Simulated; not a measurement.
# Br2ORb6As2Mn2, PBE: a self-consistent calculation at fixed positions

Program: an electronic-structure code (development build), plane waves with its own PAW datasets. The cell is a stack of two films. It was generated, and needn't be a real material.

## Input

Lengths are in Å, energies in eV and positions fractional. Keys for the starting density, mixing and convergence are left out.

```yaml
crystal:
  lattice:
    - [4.893685, 0.012419, 0.014465]
    - [0.012419, 4.89147, -0.00148]
    - [0.050962, -0.005213, 17.282162]
  atoms:
    - { symbol: Br, position: [0.323412, 0.44624, 0.481002] }
    - { symbol: Br, position: [0.357703, 0.43799, 0.128501] }
    - { symbol: O, position: [0.876522, 0.936865, 0.304683] }
    - { symbol: Rb, position: [0.835648, 0.971667, 0.120093] }
    - { symbol: Rb, position: [0.856335, 0.981905, 0.486718] }
    - { symbol: Rb, position: [0.348624, 0.963848, 0.306132] }
    - { symbol: Rb, position: [0.865057, 0.450598, 0.305918] }
    - { symbol: As, position: [0.244202, 0.315999, 0.659901] }
    - { symbol: As, position: [0.752432, 0.809845, 0.893507] }
    - { symbol: Mn, position: [0.269633, 0.796944, 0.960453] }
    - { symbol: Mn, position: [0.806432, 0.291966, 0.964489] }
    - { symbol: Rb, position: [0.278428, 0.312051, 0.82789] }
    - { symbol: Rb, position: [0.771478, 0.801282, 0.723864] }
kpoints:
  mp_grid: { grid: [4, 4, 1], shift: [0.5, 0.0, 0.5] }
magnetization:
  spin_polarized: false
scf:
  occupations: { method: fermi_dirac }
  lower_state_search: "off"
hamiltonian:
  pseudopotentials: { kind: paw }
  xc: pbe
basis:
  ecutwfc: 420
```

## Result

- Free energy: -43244.8786 eV per cell, -3326.5291 eV per atom (its zero depends on the PAW datasets)
- Energy extrapolated to zero smearing: -43244.4307 eV per cell
- Valence electrons: 134
- k-points at the start of the run: 8
- Spin: not polarised

Electrons near each atom are the smooth valence density's integral over a sphere (radii in Å: Br 1.40, O 0.95, Rb 1.40, As 1.40, Mn 1.40). The spheres may overlap, only waves up to 11 Å⁻¹ are summed, and the values aren't ionic charges.

| Atom | Electrons |
|---|---|
| Br 1 | 6.06 |
| Br 2 | 6.05 |
| O 3 | 5.60 |
| Rb 4 | 7.48 |
| Rb 5 | 7.46 |
| Rb 6 | 7.60 |
| Rb 7 | 7.58 |
| As 8 | 13.74 |
| As 9 | 13.98 |
| Mn 10 | 13.92 |
| Mn 11 | 13.92 |
| Rb 12 | 7.53 |
| Rb 13 | 7.50 |

Long-wave Fourier components of the smooth valence density, as its integral over the cell times exp(-iG·r), in electrons:

| h k l | d, Å | Re | Im |
|---|---|---|---|
| 0 0 1 | 17.282 | 22.7 | 10.5 |
| 0 0 2 | 8.641 | 8.05 | 20.5 |
| 0 0 3 | 5.761 | 21.0 | 21.5 |
| 1 0 0 | 4.894 | 9.67 | 4.86 |
| 0 1 0 | 4.891 | 8.14 | 0.06 |
| 1 0 1 | 4.716 | 5.81 | 8.27 |
| 0 1 -1 | 4.707 | 0.91 | 18.7 |
| 0 1 1 | 4.706 | 5.53 | 3.93 |
| 1 0 -1 | 4.701 | -7.76 | 15.0 |
| 0 0 4 | 4.321 | 0.24 | 19.9 |
| 1 0 2 | 4.269 | -15.2 | 6.16 |
| 0 1 -2 | 4.258 | 17.6 | -5.78 |
| 0 1 2 | 4.256 | -15.9 | 11.1 |
| 1 0 -2 | 4.247 | 16.6 | 0.90 |

This state isn't known to be the ground state.
